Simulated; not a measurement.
# CCl, r2SCAN: a self-consistent calculation at fixed positions

Program: an electronic-structure code (development build), plane waves with its own PAW datasets. The system is an isolated atom, molecule or cluster in a periodic box.

## Input

Lengths are in Å, energies in eV and positions fractional. Keys for the starting density, mixing and convergence are left out.

```yaml
crystal:
  lattice:
    - [12.187614, 0.0, 0.0]
    - [0.0, 12.187614, 0.0]
    - [0.0, 0.0, 12.187614]
  atoms:
    - { symbol: C, position: [0.5, 0.5, 0.414660638], spin: 1.5 }
    - { symbol: Cl, position: [0.5, 0.5, 0.585339362], spin: 1.5 }
kpoints:
  mp_grid: { grid: [1, 1, 1], shift: [0.0, 0.0, 0.0] }
magnetization:
  spin_polarized: true
scf:
  occupations: { method: gaussian, width: 0.1295 }
hamiltonian:
  pseudopotentials: { kind: paw }
  xc: r2scan
basis:
  ecutwfc: 500
```

## Result

- Free energy: -1329.5203 eV per cell, -664.7602 eV per atom (its zero depends on the PAW datasets)
- Energy extrapolated to zero smearing: -1329.5203 eV per cell
- Valence electrons: 11
- k-points at the start of the run: 1 (the crystal's symmetry wasn't imposed)
- Spin: collinear
- Total spin moment of the cell: about 1.0 μB

Electrons near each atom are the smooth valence density's integral over a sphere (radii in Å: C 1.06, Cl 1.28). The spheres may overlap, only waves up to 11 Å⁻¹ are summed, and the values aren't ionic charges. The spin moments are the program's own, from other spheres that don't overlap.

| Atom | Electrons | Spin moment, μB |
|---|---|---|
| C 1 | 2.92 | 0.67 |
| Cl 2 | 6.06 | 0.00 |

Long-wave Fourier components of the smooth valence density, as its integral over the cell times exp(-iG·r), in electrons:

| h k l | d, Å | Re | Im |
|---|---|---|---|
| 0 0 1 | 12.188 | -9.06 | 1.54 |
| 0 1 0 | 12.188 | -10.5 | 0.00 |
| 1 0 0 | 12.188 | -10.5 | 0.00 |
| 0 1 1 | 8.618 | 8.68 | -1.45 |
| 0 1 -1 | 8.618 | 8.68 | 1.45 |
| 1 0 1 | 8.618 | 8.64 | -1.46 |
| 1 0 -1 | 8.618 | 8.64 | 1.46 |
| 1 1 0 | 8.618 | 10.1 | 0.00 |
| 1 -1 0 | 8.618 | 10.1 | 0.00 |
| 1 1 1 | 7.037 | -8.29 | 1.37 |
| 1 1 -1 | 7.037 | -8.29 | -1.37 |
| 1 -1 1 | 7.037 | -8.29 | 1.37 |
| 1 -1 -1 | 7.037 | -8.29 | -1.37 |
| 0 0 2 | 6.094 | 4.43 | -2.33 |

This state isn't known to be the ground state.
